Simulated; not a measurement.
# Zn3Br6, PBE: a self-consistent calculation at fixed positions

Program: an electronic-structure code (development build), plane waves with its own PAW datasets. The cell is a slab in vacuum. It was generated, and needn't be a real material.

## Input

Lengths are in Å, energies in eV and positions fractional. Keys for the starting density, mixing and convergence are left out.

```yaml
crystal:
  lattice:
    - [4.068563, 0.0, 0.0]
    - [-1.906925, -3.392607, 0.0]
    - [0.0, 0.0, 30.588772]
  atoms:
    - { symbol: Zn, position: [0.366833, 0.74319, 0.180575] }
    - { symbol: Zn, position: [0.813025, 0.465121, 0.391437] }
    - { symbol: Zn, position: [0.190288, 0.120979, 0.595224] }
    - { symbol: Br, position: [0.031148, 0.019997, 0.123627] }
    - { symbol: Br, position: [0.417365, 0.776452, 0.336461] }
    - { symbol: Br, position: [0.807543, 0.431491, 0.540487] }
    - { symbol: Br, position: [0.299258, 0.69203, 0.017879] }
    - { symbol: Br, position: [0.656853, 0.45126, 0.233133] }
    - { symbol: Br, position: [0.093544, 0.045909, 0.442808] }
kpoints:
  mp_grid: { grid: [5, 5, 1], shift: [0.5, 0.5, 0.0] }
magnetization:
  spin_polarized: false
scf:
  occupations: { method: fermi_dirac }
  lower_state_search: "off"
hamiltonian:
  pseudopotentials: { kind: paw }
  xc: pbe
basis:
  ecutwfc: 420
```

## Result

- Free energy: -26659.0228 eV per cell, -2962.1136 eV per atom (its zero depends on the PAW datasets)
- Energy extrapolated to zero smearing: -26658.8966 eV per cell
- Valence electrons: 78
- k-points at the start of the run: 13
- Spin: not polarised

Electrons near each atom are the smooth valence density's integral over a sphere (radii in Å: Zn 1.40, Br 1.40). The spheres may overlap, only waves up to 11 Å⁻¹ are summed, and the values aren't ionic charges.

| Atom | Electrons |
|---|---|
| Zn 1 | 10.74 |
| Zn 2 | 10.78 |
| Zn 3 | 10.73 |
| Br 4 | 5.94 |
| Br 5 | 5.97 |
| Br 6 | 5.95 |
| Br 7 | 5.71 |
| Br 8 | 6.01 |
| Br 9 | 6.02 |

Long-wave Fourier components of the smooth valence density, as its integral over the cell times exp(-iG·r), in electrons:

| h k l | d, Å | Re | Im |
|---|---|---|---|
| 0 0 1 | 30.589 | -18.3 | -30.8 |
| 0 0 2 | 15.294 | 7.15 | -10.9 |
| 0 0 3 | 10.196 | -4.94 | 1.70 |
| 0 0 4 | 7.647 | -14.7 | 3.25 |
| 0 0 5 | 6.118 | 30.3 | 11.6 |
| 0 0 6 | 5.098 | -4.32 | -11.6 |
| 0 0 7 | 4.370 | 8.46 | -6.65 |
| 0 0 8 | 3.824 | 0.18 | 0.76 |
| 1 0 0 | 3.547 | 2.40 | -8.32 |
| 1 0 1 | 3.523 | -6.31 | 0.38 |
| 1 0 -1 | 3.523 | -12.1 | -13.1 |
| 1 0 2 | 3.455 | -5.69 | -0.31 |
| 1 0 -2 | 3.455 | 28.6 | -1.64 |
| 1 -1 0 | 3.431 | -2.93 | -7.12 |

This state isn't known to be the ground state.
